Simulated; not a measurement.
# Al6Ni4La2, a composed functional: a self-consistent calculation at fixed positions

Program: an electronic-structure code (development build), plane waves with its own PAW datasets. The cell matches entry 2100793 of the Crystallography Open Database, at 0.970 times its volume per atom.

## Input

Lengths are in Å, energies in eV and positions fractional. Keys for the starting density, mixing and convergence are left out.

```yaml
crystal:
  lattice:
    - [5.03483414, 3.87721328, 0.0]
    - [5.03483414, -3.87721328, 0.0]
    - [0.0, 0.0, -5.08521713]
  atoms:
    - { symbol: Al, position: [0.4758, 0.9178, 0.75] }
    - { symbol: Al, position: [0.5242, 0.0822, 0.25] }
    - { symbol: Al, position: [0.9178, 0.4758, 0.25] }
    - { symbol: Al, position: [0.0822, 0.5242, 0.75] }
    - { symbol: Ni, position: [0.2003, 0.2003, 0.0] }
    - { symbol: Ni, position: [0.7997, 0.7997, 0.5] }
    - { symbol: Ni, position: [0.7997, 0.7997, 0.0] }
    - { symbol: Ni, position: [0.2003, 0.2003, 0.5] }
    - { symbol: Al, position: [0.0601, 0.9399, 0.75] }
    - { symbol: Al, position: [0.9399, 0.0601, 0.25] }
    - { symbol: La, position: [0.6538, 0.3462, 0.75] }
    - { symbol: La, position: [0.3462, 0.6538, 0.25] }
kpoints:
  mp_grid: { grid: [3, 3, 4], shift: [0.0, 0.0, 0.0] }
magnetization:
  spin_polarized: false
scf:
  occupations: { method: fermi_dirac }
  lower_state_search: "off"
hamiltonian:
  pseudopotentials: { kind: paw }
  xc: { exchange: r2scan, correlation: pbe }
basis:
  ecutwfc: 500
```

## Result

- Free energy: -39156.5087 eV per cell, -3263.0424 eV per atom (its zero depends on the PAW datasets)
- Energy extrapolated to zero smearing: -39156.4217 eV per cell
- Valence electrons: 112
- k-points at the start of the run: 12
- Spin: not polarised

Electrons near each atom are the smooth valence density's integral over a sphere (radii in Å: Al 1.40, Ni 1.38, La 1.40). The spheres may overlap, only waves up to 11 Å⁻¹ are summed, and the values aren't ionic charges.

| Atom | Electrons |
|---|---|
| Al 1 | 2.42 |
| Al 2 | 2.42 |
| Al 3 | 2.42 |
| Al 4 | 2.42 |
| Ni 5 | 18.00 |
| Ni 6 | 18.00 |
| Ni 7 | 18.00 |
| Ni 8 | 18.00 |
| Al 9 | 2.52 |
| Al 10 | 2.52 |
| La 11 | 8.22 |
| La 12 | 8.22 |

Long-wave Fourier components of the smooth valence density, as the integral over the cell of the density times exp(-iG·r), in electrons:

| h k l | d, Å | Re | Im |
|---|---|---|---|
| 0 1 0 | 6.144 | 14.5 | 0.00 |
| 1 0 0 | 6.144 | 14.5 | 0.00 |
| 1 1 0 | 5.035 | -40.0 | 0.00 |
| 0 1 1 | 3.917 | 7.12 | 0.00 |
| 0 1 -1 | 3.917 | -7.12 | 0.00 |
| 1 0 1 | 3.917 | -7.12 | 0.00 |
| 1 0 -1 | 3.917 | 7.12 | 0.00 |
| 1 -1 0 | 3.877 | 53.9 | 0.00 |
| 1 -1 1 | 3.083 | 7.63 | 0.00 |
| 1 -1 -1 | 3.083 | -7.63 | 0.00 |
| 1 2 0 | 3.080 | -47.7 | 0.00 |
| 2 1 0 | 3.080 | -47.7 | 0.00 |
| 0 2 0 | 3.072 | -45.3 | 0.00 |
| 2 0 0 | 3.072 | -45.3 | 0.00 |

This state isn't known to be the ground state. Spin polarisation was switched off, and a magnetic state may lie much lower.
